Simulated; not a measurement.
# NaN6P, a composed functional: a self-consistent calculation at fixed positions

Program: an electronic-structure code (development build), plane waves with its own PAW datasets. The cell is a known structure type with other elements put in, then strained and with its atoms displaced. It was generated, and needn't be a real material.

## Input

Lengths are in Å, energies in eV and positions fractional. Keys for the starting density, mixing and convergence are left out.

```yaml
crystal:
  lattice:
    - [0.062205, 3.700772, 3.739222]
    - [3.74785, 0.07915, 3.722277]
    - [3.773242, 3.709219, 0.053758]
  atoms:
    - { symbol: Na, position: [0.502362, 0.501542, 0.50099] }
    - { symbol: "N", position: [0.792786, 0.20394, 0.203056] }
    - { symbol: "N", position: [0.197215, 0.804876, 0.200248] }
    - { symbol: "N", position: [0.203528, 0.794402, 0.797028] }
    - { symbol: "N", position: [0.796208, 0.209462, 0.801411] }
    - { symbol: "N", position: [0.204898, 0.194428, 0.80586] }
    - { symbol: "N", position: [0.791979, 0.803899, 0.20892] }
    - { symbol: P, position: [0.00937, 0.988079, 0.005176] }
kpoints:
  mp_grid: { grid: [4, 4, 4], shift: [0.0, 0.5, 0.5] }
magnetization:
  spin_polarized: true
scf:
  occupations: { method: gaussian, width: 0.0105 }
hamiltonian:
  pseudopotentials: { kind: paw }
  xc:
    exchange: { pbe: { weight: 1.0, kappa: 0.658, mu: 0.1835 } }
    correlation: { pbe: 1.0 }
basis:
  ecutwfc: 420
```

## Result

- Free energy: -4492.6008 eV per cell, -561.5751 eV per atom (its zero depends on the PAW datasets)
- Energy extrapolated to zero smearing: -4492.6008 eV per cell
- Valence electrons: 44
- k-points at the start of the run: 32
- Spin: collinear
- Total spin moment of the cell: about -2.0 μB

Electrons near each atom are the smooth valence density's integral over a sphere (radii in Å: Na 1.40, N 1.02, P 1.39). The spheres may overlap, only waves up to 11 Å⁻¹ are summed, and the values aren't ionic charges. The spin moments are the program's own, from other spheres that don't overlap.

| Atom | Electrons | Spin moment, μB |
|---|---|---|
| Na 1 | 8.92 | 0.00 |
| N 2 | 4.77 | -0.56 |
| N 3 | 5.02 | -0.43 |
| N 4 | 4.84 | -0.58 |
| N 5 | 4.81 | -0.61 |
| N 6 | 4.87 | 0.50 |
| N 7 | 4.87 | 0.54 |
| P 8 | 13.06 | 0.00 |

Long-wave Fourier components of the smooth valence density, as its integral over the cell times exp(-iG·r), in electrons:

| h k l | d, Å | Re | Im |
|---|---|---|---|
| 1 1 1 | 4.347 | 2.82 | 0.07 |
| 0 0 1 | 4.263 | 2.58 | -0.18 |
| 1 0 0 | 4.251 | 2.12 | -0.03 |
| 0 1 0 | 4.224 | 2.63 | 0.29 |
| 0 1 1 | 3.728 | 18.8 | -0.76 |
| 1 1 0 | 3.703 | 18.9 | -0.29 |
| 1 0 1 | 3.664 | 18.8 | -0.67 |
| 1 1 2 | 2.645 | 4.13 | -0.71 |
| 1 2 1 | 2.640 | 4.13 | -0.59 |
| 2 1 1 | 2.630 | 4.04 | -0.10 |
| 1 0 -1 | 2.615 | 3.88 | -0.29 |
| 1 -1 0 | 2.583 | 3.86 | -0.60 |
| 0 1 -1 | 2.580 | 4.07 | 0.14 |
| 1 2 2 | 2.268 | -5.11 | -0.04 |

This state isn't known to be the ground state.
